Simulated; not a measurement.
# O6Cr2, r2SCAN: a self-consistent calculation at fixed positions

Program: an electronic-structure code (development build), plane waves with its own PAW datasets. The cell is strained, with displaced atoms. It was generated, and needn't be a real material.

## Input

Lengths are in Å, energies in eV and positions fractional. Keys for the starting density, mixing and convergence are left out.

```yaml
crystal:
  lattice:
    - [2.37048137, 4.34206355, -0.04925699]
    - [2.40487819, -4.36131403, 0.01871852]
    - [0.03662193, 0.04562152, -5.91479359]
  atoms:
    - { symbol: O, position: [0.14087608, 0.45512069, 0.74424836] }
    - { symbol: O, position: [0.45688275, 0.14445931, 0.24680835] }
    - { symbol: Cr, position: [0.89757798, 0.09984871, 0.7457423], spin: 3.0 }
    - { symbol: Cr, position: [0.09763574, 0.89858617, 0.25464812], spin: 3.0 }
    - { symbol: O, position: [0.8835604, 0.88192927, 0.00163377] }
    - { symbol: O, position: [0.87365617, 0.87426472, 0.50073533] }
    - { symbol: O, position: [0.66343837, 0.21313782, 0.74636279] }
    - { symbol: O, position: [0.21131896, 0.65774523, 0.2518752] }
kpoints:
  mp_grid: { grid: [4, 4, 3], shift: [0.5, 0.0, 0.5] }
magnetization:
  spin_polarized: true
scf:
  occupations: { method: fermi_dirac }
hamiltonian:
  pseudopotentials: { kind: paw }
  xc: r2scan
basis:
  ecutwfc: 500
```

## Result

- Free energy: -10171.0190 eV per cell, -1271.3774 eV per atom (its zero depends on the PAW datasets)
- Energy extrapolated to zero smearing: -10171.0188 eV per cell
- Valence electrons: 64
- k-points at the start of the run: 24
- Spin: collinear, with every site's spin moment under 0.01 μB

Electrons near each atom are the smooth valence density's integral over a sphere (radii in Å: O 0.95, Cr 1.40). The spheres may overlap, only waves up to 11 Å⁻¹ are summed, and the values aren't ionic charges.

| Atom | Electrons |
|---|---|
| O 1 | 5.79 |
| O 2 | 5.76 |
| Cr 3 | 16.71 |
| Cr 4 | 16.57 |
| O 5 | 5.67 |
| O 6 | 5.73 |
| O 7 | 5.75 |
| O 8 | 5.69 |

Long-wave Fourier components of the smooth valence density, as the integral over the cell of the density times exp(-iG·r), in electrons:

| h k l | d, Å | Re | Im |
|---|---|---|---|
| 0 0 1 | 5.914 | -0.94 | -0.06 |
| 1 -1 0 | 4.351 | 3.25 | 0.13 |
| 0 1 0 | 4.201 | 21.4 | 1.11 |
| 1 0 0 | 4.172 | 21.8 | 1.47 |
| 1 -1 1 | 3.531 | -24.8 | -0.58 |
| 1 -1 -1 | 3.479 | 24.6 | 0.01 |
| 1 0 1 | 3.439 | -18.3 | 3.66 |
| 0 1 1 | 3.430 | 17.8 | -3.92 |
| 0 1 -1 | 3.419 | -17.9 | 3.61 |
| 1 0 -1 | 3.380 | 17.3 | -3.92 |
| 0 0 2 | 2.957 | -26.6 | -0.68 |
| 1 -2 0 | 2.488 | 5.92 | -13.9 |
| 2 -1 0 | 2.470 | 5.77 | 13.5 |
| 1 -1 2 | 2.464 | 14.0 | 0.00 |

This state isn't known to be the ground state.
